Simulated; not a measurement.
# Mg6Ir2, PBE: a self-consistent calculation at fixed positions

Program: an electronic-structure code (development build), plane waves with its own PAW datasets. The cell is strained, with displaced atoms. It was generated, and needn't be a real material.

## Input

Lengths are in Å, energies in eV and positions fractional. Keys for the starting density, mixing and convergence are left out.

```yaml
crystal:
  lattice:
    - [4.583018, 0.01024, -0.01889]
    - [-2.282641, 3.951412, 0.018154]
    - [-0.034172, 0.018192, 8.253443]
  atoms:
    - { symbol: Mg, position: [0.362764, 0.731281, 0.552109] }
    - { symbol: Mg, position: [0.666536, 0.380207, 0.084052] }
    - { symbol: Mg, position: [0.280572, 0.634936, 0.927247] }
    - { symbol: Mg, position: [0.741097, 0.316346, 0.403943] }
    - { symbol: Mg, position: [0.032533, 0.947985, 0.248601] }
    - { symbol: Mg, position: [0.921769, 0.946271, 0.778713] }
    - { symbol: Ir, position: [0.272419, 0.602989, 0.220989] }
    - { symbol: Ir, position: [0.68725, 0.28999, 0.717147] }
kpoints:
  mp_grid: { grid: [5, 5, 2], shift: [0.5, 0.5, 0.0] }
magnetization:
  spin_polarized: false
scf:
  occupations: { method: fermi_dirac }
  lower_state_search: "off"
hamiltonian:
  pseudopotentials: { kind: paw }
  xc: pbe
basis:
  ecutwfc: 420
```

## Result

- Free energy: -35413.8164 eV per cell, -4426.7270 eV per atom (its zero depends on the PAW datasets)
- Energy extrapolated to zero smearing: -35413.7593 eV per cell
- Valence electrons: 94
- k-points at the start of the run: 26
- Spin: not polarised

Electrons near each atom are the smooth valence density's integral over a sphere (radii in Å: Mg 1.40, Ir 1.40). The spheres may overlap, only waves up to 11 Å⁻¹ are summed, and the values aren't ionic charges.

| Atom | Electrons |
|---|---|
| Mg 1 | 9.07 |
| Mg 2 | 9.15 |
| Mg 3 | 9.19 |
| Mg 4 | 9.24 |
| Mg 5 | 9.37 |
| Mg 6 | 9.26 |
| Ir 7 | 16.15 |
| Ir 8 | 15.99 |

Long-wave Fourier components of the smooth valence density, as its integral over the cell times exp(-iG·r), in electrons:

| h k l | d, Å | Re | Im |
|---|---|---|---|
| 0 0 1 | 8.253 | 1.30 | -3.13 |
| 0 0 2 | 4.127 | -21.2 | -5.11 |
| 1 0 0 | 3.974 | -2.79 | 2.30 |
| 1 -1 0 | 3.958 | -20.6 | 1.44 |
| 0 1 0 | 3.957 | -13.3 | 1.72 |
| 1 0 -1 | 3.587 | 16.6 | -1.75 |
| 1 -1 -1 | 3.582 | 5.58 | 1.73 |
| 0 1 1 | 3.574 | 0.60 | 11.6 |
| 1 0 1 | 3.573 | -11.9 | -9.25 |
| 0 1 -1 | 3.562 | -12.1 | -4.99 |
| 1 -1 1 | 3.556 | 8.65 | -1.67 |
| 1 -1 -2 | 2.870 | -6.48 | 0.85 |
| 1 0 -2 | 2.869 | -14.2 | -12.2 |
| 0 1 2 | 2.862 | -11.0 | 7.15 |

This state isn't known to be the ground state.
